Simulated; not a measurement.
# Lu4Si4Ir4, r2SCAN: a self-consistent calculation at fixed positions

Program: an electronic-structure code (development build), plane waves with its own PAW datasets. The cell is a known structure type with other elements put in, then strained and with its atoms displaced. It was generated, and needn't be a real material.

## Input

Lengths are in Å, energies in eV and positions fractional. Keys for the starting density, mixing and convergence are left out.

```yaml
crystal:
  lattice:
    - [6.838868, 0.035074, 0.001452]
    - [0.020376, 3.938354, -0.012739]
    - [0.001669, -0.025205, 7.810211]
  atoms:
    - { symbol: Lu, position: [0.026662, 0.178874, 0.655865] }
    - { symbol: Lu, position: [0.463534, 0.739135, 0.216406] }
    - { symbol: Lu, position: [0.519871, 0.280998, 0.850999] }
    - { symbol: Lu, position: [0.963769, 0.748988, 0.323563] }
    - { symbol: Si, position: [0.295877, 0.258469, 0.365843] }
    - { symbol: Si, position: [0.255467, 0.734194, 0.884915] }
    - { symbol: Si, position: [0.751483, 0.207058, 0.132716] }
    - { symbol: Si, position: [0.724707, 0.777573, 0.627641] }
    - { symbol: Ir, position: [0.107418, 0.293095, 0.0474] }
    - { symbol: Ir, position: [0.35612, 0.744429, 0.591365] }
    - { symbol: Ir, position: [0.659961, 0.238774, 0.448874] }
    - { symbol: Ir, position: [0.850607, 0.743486, 0.903156] }
kpoints:
  mp_grid: { grid: [3, 5, 3], shift: [0.0, 0.5, 0.0] }
magnetization:
  spin_polarized: false
scf:
  occupations: { method: fermi_dirac, width: 0.0225 }
  lower_state_search: "off"
hamiltonian:
  pseudopotentials: { kind: paw }
  xc: r2scan
basis:
  ecutwfc: 500
```

## Result

- Free energy: -109335.8221 eV per cell, -9111.3185 eV per atom (its zero depends on the PAW datasets)
- Energy extrapolated to zero smearing: -109335.8175 eV per cell
- Valence electrons: 184
- k-points at the start of the run: 23
- Spin: not polarised

Electrons near each atom are the smooth valence density's integral over a sphere (radii in Å: Lu 1.40, Si 1.40, Ir 1.40). The spheres may overlap, only waves up to 11 Å⁻¹ are summed, and the values aren't ionic charges.

| Atom | Electrons |
|---|---|
| Lu 1 | 23.04 |
| Lu 2 | 23.13 |
| Lu 3 | 23.06 |
| Lu 4 | 22.97 |
| Si 5 | 3.65 |
| Si 6 | 3.80 |
| Si 7 | 3.63 |
| Si 8 | 4.03 |
| Ir 9 | 16.04 |
| Ir 10 | 16.11 |
| Ir 11 | 16.19 |
| Ir 12 | 16.09 |

Long-wave Fourier components of the smooth valence density, as its integral over the cell times exp(-iG·r), in electrons:

| h k l | d, Å | Re | Im |
|---|---|---|---|
| 0 0 1 | 7.810 | -4.65 | 2.06 |
| 1 0 0 | 6.839 | 1.66 | 2.76 |
| 1 0 1 | 5.146 | -4.73 | 0.54 |
| 1 0 -1 | 5.144 | -6.75 | -2.52 |
| 0 1 0 | 3.938 | 0.41 | 2.70 |
| 0 0 2 | 3.905 | -13.9 | 8.98 |
| 0 1 -1 | 3.526 | -50.2 | -10.9 |
| 0 1 1 | 3.507 | 28.9 | -0.54 |
| 1 1 0 | 3.428 | 11.8 | 0.89 |
| 2 0 0 | 3.419 | 54.2 | 6.76 |
| 1 -1 0 | 3.398 | 7.71 | 3.00 |
| 1 0 2 | 3.392 | -24.3 | -5.97 |
| 1 0 -2 | 3.390 | 36.4 | 11.7 |
| 1 1 -1 | 3.145 | -23.6 | -0.06 |

This state isn't known to be the ground state.
